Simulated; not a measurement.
# Ni3Hg, BLYP: a self-consistent calculation at fixed positions

Program: an electronic-structure code (development build), plane waves with its own PAW datasets. The cell is a known structure type with other elements put in, then strained and with its atoms displaced. It was generated, and needn't be a real material.

## Input

Lengths are in Å, energies in eV and positions fractional. Keys for the starting density, mixing and convergence are left out.

```yaml
crystal:
  lattice:
    - [3.807728, -7.6e-05, -6.3e-05]
    - [-7.6e-05, 3.807731, -0.0001]
    - [-6.3e-05, -0.0001, 3.807623]
  atoms:
    - { symbol: Ni, position: [0.019769, 0.528783, 0.520454] }
    - { symbol: Ni, position: [0.531439, 0.984597, 0.480635] }
    - { symbol: Ni, position: [0.486122, 0.512606, 0.008504] }
    - { symbol: Hg, position: [0.018795, 0.976625, 0.97343] }
kpoints:
  mp_grid: { grid: [5, 5, 5], shift: [0.0, 0.0, 0.0] }
magnetization:
  spin_polarized: false
scf:
  occupations: { method: fermi_dirac }
  lower_state_search: "off"
hamiltonian:
  pseudopotentials: { kind: paw }
  xc: blyp
basis:
  ecutwfc: 420
```

## Result

- Free energy: -31384.3951 eV per cell, -7846.0988 eV per atom (its zero depends on the PAW datasets)
- Energy extrapolated to zero smearing: -31384.2887 eV per cell
- Valence electrons: 74
- k-points at the start of the run: 63
- Spin: not polarised

Electrons near each atom are the smooth valence density's integral over a sphere (radii in Å: Ni 1.38, Hg 1.40). The spheres may overlap, only waves up to 11 Å⁻¹ are summed, and the values aren't ionic charges.

| Atom | Electrons |
|---|---|
| Ni 1 | 17.66 |
| Ni 2 | 17.60 |
| Ni 3 | 17.63 |
| Hg 4 | 18.94 |

Long-wave Fourier components of the smooth valence density, as its integral over the cell times exp(-iG·r), in electrons:

| h k l | d, Å | Re | Im |
|---|---|---|---|
| 0 1 0 | 3.808 | -0.24 | 7.51 |
| 1 0 0 | 3.808 | -0.17 | -1.96 |
| 0 0 1 | 3.808 | -0.30 | 1.75 |
| 1 -1 0 | 2.692 | -1.57 | 2.20 |
| 0 1 -1 | 2.692 | -1.58 | -0.25 |
| 1 0 -1 | 2.692 | -2.56 | -9.12 |
| 1 1 0 | 2.692 | -0.92 | 5.61 |
| 1 0 1 | 2.692 | -1.21 | 2.37 |
| 0 1 1 | 2.692 | -2.32 | -1.54 |
| 1 -1 1 | 2.198 | 42.5 | -2.34 |
| 1 1 -1 | 2.198 | 42.2 | -5.01 |
| 1 -1 -1 | 2.198 | 40.5 | -3.73 |
| 1 1 1 | 2.198 | 41.5 | -3.30 |
| 0 2 0 | 1.904 | 36.1 | -1.16 |

This state isn't known to be the ground state.
